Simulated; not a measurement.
# PrP, PBE: a self-consistent calculation at fixed positions

Program: an electronic-structure code (development build), plane waves with its own PAW datasets. The cell is a known structure type with other elements put in, then strained and with its atoms displaced. It was generated, and needn't be a real material.

## Input

Lengths are in Å, energies in eV and positions fractional. Keys for the starting density, mixing and convergence are left out.

```yaml
crystal:
  lattice:
    - [0.068781, 2.881291, 2.856991]
    - [2.993684, 0.024007, 2.901765]
    - [2.967854, 2.900235, 0.049838]
  atoms:
    - { symbol: Pr, position: [0.004276, 0.039681, 0.992522] }
    - { symbol: P, position: [0.495405, 0.513171, 0.510091] }
kpoints:
  mp_grid: { grid: [6, 5, 5], shift: [0.0, 0.5, 0.5] }
magnetization:
  spin_polarized: false
scf:
  occupations: { method: fermi_dirac }
  lower_state_search: "off"
hamiltonian:
  pseudopotentials: { kind: paw }
  xc: pbe
basis:
  ecutwfc: 420
```

## Result

- Free energy: -7692.8035 eV per cell, -3846.4018 eV per atom (its zero depends on the PAW datasets)
- Energy extrapolated to zero smearing: -7692.5979 eV per cell
- Valence electrons: 18
- k-points at the start of the run: 76
- Spin: not polarised

Electrons near each atom are the smooth valence density's integral over a sphere (radii in Å: Pr 1.40, P 1.39). The spheres may overlap, only waves up to 11 Å⁻¹ are summed, and the values aren't ionic charges.

| Atom | Electrons |
|---|---|
| Pr 1 | 10.43 |
| P 2 | 4.60 |

Long-wave Fourier components of the smooth valence density, as its integral over the cell times exp(-iG·r), in electrons:

| h k l | d, Å | Re | Im |
|---|---|---|---|
| 1 1 1 | 3.394 | 4.04 | -1.22 |
| 0 1 0 | 3.357 | 3.96 | -1.42 |
| 0 0 1 | 3.317 | 4.11 | 0.45 |
| 1 0 0 | 3.289 | 4.08 | -0.24 |
| 0 1 1 | 2.945 | 7.05 | -1.34 |
| 1 0 1 | 2.878 | 6.86 | 0.04 |
| 1 1 0 | 2.853 | 6.55 | -1.47 |
| 1 2 1 | 2.083 | 2.79 | -1.32 |
| 1 1 2 | 2.074 | 3.01 | -0.56 |
| 1 -1 0 | 2.043 | 2.85 | 0.60 |
| 2 1 1 | 2.028 | 2.73 | -0.66 |
| 0 1 -1 | 2.025 | 2.69 | -0.72 |
| 1 0 -1 | 2.017 | 2.76 | -0.15 |
| 1 2 2 | 1.791 | 1.47 | -0.69 |

This state isn't known to be the ground state.
